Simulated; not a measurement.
# Sr2FeO4, a composed functional: a self-consistent calculation at fixed positions

Program: an electronic-structure code (development build), plane waves with its own PAW datasets. The cell is a known structure type with other elements put in, at an estimated volume. It was generated, and needn't be a real material.

## Input

Lengths are in Å, energies in eV and positions fractional. Keys for the starting density, mixing and convergence are left out.

```yaml
crystal:
  lattice:
    - [0.0, 3.85393264, 0.0]
    - [3.85393264, 0.0, 0.0]
    - [1.92696682, 1.92696682, -6.35400239]
  atoms:
    - { symbol: Sr, position: [0.14684, 0.14684, 0.70632] }
    - { symbol: Sr, position: [0.85316, 0.85316, 0.29368] }
    - { symbol: Fe, position: [0.5, 0.5, 0.0] }
    - { symbol: O, position: [0.5, 0.0, 0.0] }
    - { symbol: O, position: [0.0, 0.5, 0.0] }
    - { symbol: O, position: [0.3381, 0.3381, 0.3238] }
    - { symbol: O, position: [0.6619, 0.6619, 0.6762] }
kpoints:
  mp_grid: { grid: [5, 5, 3], shift: [0.0, 0.0, 0.5] }
magnetization:
  spin_polarized: false
scf:
  occupations: { method: fermi_dirac }
  lower_state_search: "off"
hamiltonian:
  pseudopotentials: { kind: paw }
  xc: { exchange: { rpbe: 0.12, slater: 0.88 }, correlation: pbesol }
basis:
  ecutwfc: 420
```

## Result

- Free energy: -13471.5068 eV per cell, -1924.5010 eV per atom (its zero depends on the PAW datasets)
- Energy extrapolated to zero smearing: -13471.3841 eV per cell
- Valence electrons: 60
- k-points at the start of the run: 24
- Spin: not polarised

Electrons near each atom are the smooth valence density's integral over a sphere (radii in Å: Sr 1.40, Fe 1.40, O 0.95). The spheres may overlap, only waves up to 11 Å⁻¹ are summed, and the values aren't ionic charges.

| Atom | Electrons |
|---|---|
| Sr 1 | 8.09 |
| Sr 2 | 8.09 |
| Fe 3 | 16.47 |
| O 4 | 5.58 |
| O 5 | 5.58 |
| O 6 | 5.53 |
| O 7 | 5.53 |

Long-wave Fourier components of the smooth valence density, as its integral over the cell times exp(-iG·r), in electrons:

| h k l | d, Å | Re | Im |
|---|---|---|---|
| 0 0 1 | 6.354 | 16.4 | 0.00 |
| 0 1 0 | 3.688 | -10.7 | 0.00 |
| 0 1 1 | 3.688 | -10.7 | 0.00 |
| 1 0 0 | 3.688 | -10.7 | 0.00 |
| 1 0 1 | 3.688 | -10.7 | 0.00 |
| 0 0 2 | 3.177 | 6.61 | 0.00 |
| 0 1 2 | 2.851 | -10.4 | 0.00 |
| 1 0 2 | 2.851 | -10.4 | 0.00 |
| 0 1 -1 | 2.851 | -10.4 | 0.00 |
| 1 0 -1 | 2.851 | -10.4 | 0.00 |
| 1 1 1 | 2.725 | 18.9 | 0.00 |
| 1 -1 0 | 2.725 | 18.9 | 0.00 |
| 1 -1 1 | 2.505 | -3.11 | 0.00 |
| 1 -1 -1 | 2.505 | -3.11 | 0.00 |

This state isn't known to be the ground state.
